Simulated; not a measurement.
# Os2, revPBE: a self-consistent calculation at fixed positions

Program: an electronic-structure code (development build), plane waves with its own PAW datasets. The system is an isolated atom, molecule or cluster in a periodic box.

## Input

Lengths are in Å, energies in eV and positions fractional. Keys for the starting density, mixing and convergence are left out.

```yaml
crystal:
  lattice:
    - [12.424446, 0.0, 0.0]
    - [0.0, 10.069618, 0.0]
    - [0.0, 0.0, 10.255052]
  atoms:
    - { symbol: Os, position: [0.164859, 0.51387, 0.696624] }
    - { symbol: Os, position: [0.966358, 0.429624, 0.529455] }
kpoints:
  mp_grid: { grid: [1, 1, 1], shift: [0.0, 0.0, 0.0] }
magnetization:
  spin_polarized: false
scf:
  occupations: { method: fermi_dirac, width: 0.0548 }
  lower_state_search: "off"
hamiltonian:
  pseudopotentials: { kind: paw }
  xc: revpbe
basis:
  ecutwfc: 420
```

## Result

- Free energy: -22770.7443 eV per cell, -11385.3721 eV per atom (its zero depends on the PAW datasets)
- Energy extrapolated to zero smearing: -22770.5519 eV per cell
- Valence electrons: 32
- k-points at the start of the run: 1
- Spin: not polarised

Electrons near each atom are the smooth valence density's integral over a sphere (radii in Å: Os 1.40). The spheres may overlap, only waves up to 11 Å⁻¹ are summed, and the values aren't ionic charges.

| Atom | Electrons |
|---|---|
| Os 1 | 14.10 |
| Os 2 | 14.10 |

Long-wave Fourier components of the smooth valence density, as its integral over the cell times exp(-iG·r), in electrons:

| h k l | d, Å | Re | Im |
|---|---|---|---|
| 1 0 0 | 12.424 | 23.0 | -10.1 |
| 0 0 1 | 10.255 | -19.9 | 17.1 |
| 0 1 0 | 10.070 | -28.6 | -5.13 |
| 1 0 1 | 7.909 | -5.32 | 11.1 |
| 1 0 -1 | 7.909 | -27.6 | -8.47 |
| 1 1 0 | 7.823 | -18.0 | 4.31 |
| 1 -1 0 | 7.823 | -22.6 | 15.1 |
| 0 1 1 | 7.185 | 17.4 | -10.3 |
| 0 1 -1 | 7.185 | 17.3 | 21.3 |
| 1 1 1 | 6.220 | 2.75 | -3.81 |
| 1 1 -1 | 6.220 | 22.8 | 11.7 |
| 1 -1 1 | 6.220 | 4.71 | -17.0 |
| 1 -1 -1 | 6.220 | 26.8 | 3.25 |
| 2 0 0 | 6.212 | 6.17 | -6.67 |

This state isn't known to be the ground state.
